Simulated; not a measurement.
# Be4C2, PBE with spin-orbit coupling: a self-consistent calculation at fixed positions

Program: an electronic-structure code (development build), plane waves with its own PAW datasets. The cell is strained, with displaced atoms. It was generated, and needn't be a real material.

## Input

Lengths are in Å, energies in eV and positions fractional. Keys for the starting density, mixing and convergence are left out.

```yaml
crystal:
  lattice:
    - [-4.355286, 2.095973, 2.098706]
    - [2.194027, 0.009868, 2.121606]
    - [2.220122, 2.197157, -0.016226]
  atoms:
    - { symbol: Be, position: [0.133562, 0.401299, 0.373968] }
    - { symbol: Be, position: [0.622244, 0.896827, 0.852509] }
    - { symbol: Be, position: [0.374382, 0.124047, 0.106799] }
    - { symbol: Be, position: [0.862452, 0.61318, 0.650076] }
    - { symbol: C, position: [0.997538, 0.011365, 0.990637] }
    - { symbol: C, position: [0.511165, 0.532413, 0.486669] }
kpoints:
  mp_grid: { grid: [4, 7, 7], shift: [0.5, 0.5, 0.5] }
magnetization:
  noncollinear: true
  spin_orbit: true
scf:
  occupations: { method: fermi_dirac, width: 0.0172 }
hamiltonian:
  pseudopotentials: { kind: paw_fr }
  xc: pbe
basis:
  ecutwfc: 420
```

## Result

- Free energy: -874.0765 eV per cell, -145.6794 eV per atom (its zero depends on the PAW datasets)
- Energy extrapolated to zero smearing: -874.0765 eV per cell
- Valence electrons: 16
- k-points at the start of the run: 98
- Spin: spinor wavefunctions, with every site's spin moment under 0.01 μB

Electrons near each atom are the smooth valence density's integral over a sphere (radii in Å: Be 1.31, C 1.06). The spheres may overlap, only waves up to 11 Å⁻¹ are summed, and the values aren't ionic charges.

| Atom | Electrons |
|---|---|
| Be 1 | 3.09 |
| Be 2 | 3.27 |
| Be 3 | 3.14 |
| Be 4 | 3.30 |
| C 5 | 4.15 |
| C 6 | 4.22 |

Long-wave Fourier components of the smooth valence density, as its integral over the cell times exp(-iG·r), in electrons:

| h k l | d, Å | Re | Im |
|---|---|---|---|
| 1 0 0 | 4.916 | -0.10 | 0.30 |
| 1 -1 -1 | 2.648 | -0.06 | -0.18 |
| 0 0 1 | 2.643 | 0.03 | 0.10 |
| 0 1 0 | 2.576 | 0.01 | 0.28 |
| 1 0 -1 | 2.527 | 4.21 | -0.41 |
| 0 1 1 | 2.502 | 4.08 | -0.27 |
| 1 -1 0 | 2.488 | 3.84 | 0.44 |
| 2 0 0 | 2.458 | 3.76 | -0.23 |
| 2 -1 -1 | 2.192 | 2.35 | -0.02 |
| 1 0 1 | 2.169 | 2.32 | 0.10 |
| 1 1 0 | 2.120 | 2.20 | -0.48 |
| 2 0 -1 | 1.990 | 0.05 | 0.30 |
| 2 -1 0 | 1.980 | -0.02 | 0.04 |
| 1 1 1 | 1.962 | -0.01 | 0.22 |

This state isn't known to be the ground state.
